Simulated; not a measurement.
# CaF3, a composed functional: a self-consistent calculation at fixed positions

Program: an electronic-structure code (development build), plane waves with its own PAW datasets. The system is an isolated atom, molecule or cluster in a periodic box.

## Input

Lengths are in Å, energies in eV and positions fractional. Keys for the starting density, mixing and convergence are left out.

```yaml
crystal:
  lattice:
    - [12.277671, 0.0, 0.0]
    - [0.0, 12.839333, 0.0]
    - [0.0, 0.0, 11.111217]
  atoms:
    - { symbol: Ca, position: [0.496689537, 0.471964463, 0.522151161], spin: 0.25 }
    - { symbol: F, position: [0.358192368, 0.405738416, 0.398892677], spin: 0.25 }
    - { symbol: F, position: [0.477884432, 0.633793627, 0.601107323], spin: 0.25 }
    - { symbol: F, position: [0.641807632, 0.366206373, 0.569667851], spin: 0.25 }
kpoints:
  mp_grid: { grid: [1, 1, 1], shift: [0, 0, 0] }
magnetization:
  spin_polarized: true
scf:
  occupations: { method: fermi_dirac }
hamiltonian:
  pseudopotentials: { kind: paw }
  xc:
    exchange: pbe
    correlation: pbe
    exx: [{ coeff: 0.323, omega: 0.423 }, { coeff: 0.121 }]
basis:
  ecutwfc: 420
```

## Result

- Free energy: -4240.8913 eV per cell, -1060.2228 eV per atom (its zero depends on the PAW datasets)
- Valence electrons: 31
- k-points at the start of the run: 1
- Spin: collinear
- Total spin moment of the cell: about 1.0 μB

Electrons near each atom are the smooth valence density's integral over a sphere (radii in Å: Ca 1.40, F 0.96). The spheres may overlap, only waves up to 11 Å⁻¹ are summed, and the values aren't ionic charges. The spin moments are the program's own, from other spheres that don't overlap.

| Atom | Electrons | Spin moment, μB |
|---|---|---|
| Ca 1 | 8.28 | -0.01 |
| F 2 | 6.54 | 0.40 |
| F 3 | 6.59 | 0.29 |
| F 4 | 6.57 | 0.34 |

Long-wave Fourier components of the smooth valence density, as its integral over the cell times exp(-iG·r), in electrons:

| h k l | d, Å | Re | Im |
|---|---|---|---|
| 0 1 0 | 12.839 | -24.1 | -5.52 |
| 1 0 0 | 12.278 | -24.8 | -1.16 |
| 0 0 1 | 11.111 | -26.6 | 4.29 |
| 1 1 0 | 8.873 | 21.4 | 3.71 |
| 1 -1 0 | 8.873 | 17.8 | -0.26 |
| 0 1 1 | 8.402 | 17.8 | 2.65 |
| 0 1 -1 | 8.402 | 24.0 | 7.61 |
| 1 0 1 | 8.238 | 16.4 | -4.21 |
| 1 0 -1 | 8.238 | 26.5 | 4.98 |
| 1 1 1 | 6.934 | -12.1 | 3.73 |
| 1 1 -1 | 6.934 | -25.6 | -10.0 |
| 1 -1 1 | 6.934 | -14.4 | 0.11 |
| 1 -1 -1 | 6.934 | -16.1 | 2.14 |
| 0 2 0 | 6.420 | 8.40 | 9.07 |

This state isn't known to be the ground state.
